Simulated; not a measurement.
# Ge4Ba2Al4, PBE: a self-consistent calculation at fixed positions

Program: an electronic-structure code (development build), plane waves with its own PAW datasets. The cell is strained, with displaced atoms. It was generated, and needn't be a real material.

## Input

Lengths are in Å, energies in eV and positions fractional. Keys for the starting density, mixing and convergence are left out.

```yaml
crystal:
  lattice:
    - [-0.012875, 8.423572, -0.007485]
    - [4.231104, -0.006437, -0.003157]
    - [2.117408, 2.108689, -6.795547]
  atoms:
    - { symbol: Ge, position: [0.154429, 0.385181, 0.293294] }
    - { symbol: Ge, position: [0.688084, 0.367916, 0.257339] }
    - { symbol: Ge, position: [0.327507, 0.673426, 0.708435] }
    - { symbol: Ge, position: [0.824137, 0.617392, 0.734824] }
    - { symbol: Ba, position: [0.976067, 0.995817, 0.994179] }
    - { symbol: Ba, position: [0.514468, 0.021143, 0.990645] }
    - { symbol: Al, position: [0.393684, 0.24619, 0.496437] }
    - { symbol: Al, position: [0.875956, 0.26312, 0.497048] }
    - { symbol: Al, position: [0.127037, 0.749763, 0.488935] }
    - { symbol: Al, position: [0.623705, 0.729408, 0.492981] }
kpoints:
  mp_grid: { grid: [3, 5, 3], shift: [0.0, 0.0, 0.5] }
magnetization:
  spin_polarized: false
scf:
  occupations: { method: fermi_dirac }
  lower_state_search: "off"
hamiltonian:
  pseudopotentials: { kind: paw }
  xc: pbe
basis:
  ecutwfc: 420
```

## Result

- Free energy: -31232.3865 eV per cell, -3123.2387 eV per atom (its zero depends on the PAW datasets)
- Energy extrapolated to zero smearing: -31232.3488 eV per cell
- Valence electrons: 88
- k-points at the start of the run: 23
- Spin: not polarised

Electrons near each atom are the smooth valence density's integral over a sphere (radii in Å: Ge 1.40, Ba 1.40, Al 1.40). The spheres may overlap, only waves up to 11 Å⁻¹ are summed, and the values aren't ionic charges.

| Atom | Electrons |
|---|---|
| Ge 1 | 13.15 |
| Ge 2 | 13.08 |
| Ge 3 | 13.09 |
| Ge 4 | 13.05 |
| Ba 5 | 7.37 |
| Ba 6 | 7.34 |
| Al 7 | 2.12 |
| Al 8 | 2.18 |
| Al 9 | 2.16 |
| Al 10 | 2.10 |

Long-wave Fourier components of the smooth valence density, as its integral over the cell times exp(-iG·r), in electrons:

| h k l | d, Å | Re | Im |
|---|---|---|---|
| 1 0 0 | 8.042 | 1.95 | 3.62 |
| 0 0 1 | 6.792 | -1.84 | 0.40 |
| 1 0 1 | 6.173 | 0.49 | 3.37 |
| 1 0 -1 | 4.562 | -1.55 | 7.30 |
| 0 1 1 | 4.041 | -17.2 | 1.47 |
| 0 1 0 | 4.038 | -19.5 | 1.25 |
| 2 0 1 | 4.025 | -22.6 | 0.17 |
| 2 0 0 | 4.021 | -14.8 | 0.51 |
| 1 -1 0 | 3.749 | -6.75 | -0.36 |
| 1 1 1 | 3.741 | 3.20 | 2.12 |
| 1 0 2 | 3.527 | -0.91 | 1.74 |
| 1 -1 -1 | 3.493 | -1.03 | -3.33 |
| 1 1 0 | 3.483 | 0.49 | -3.24 |
| 0 0 2 | 3.396 | -27.2 | 0.21 |

This state isn't known to be the ground state.
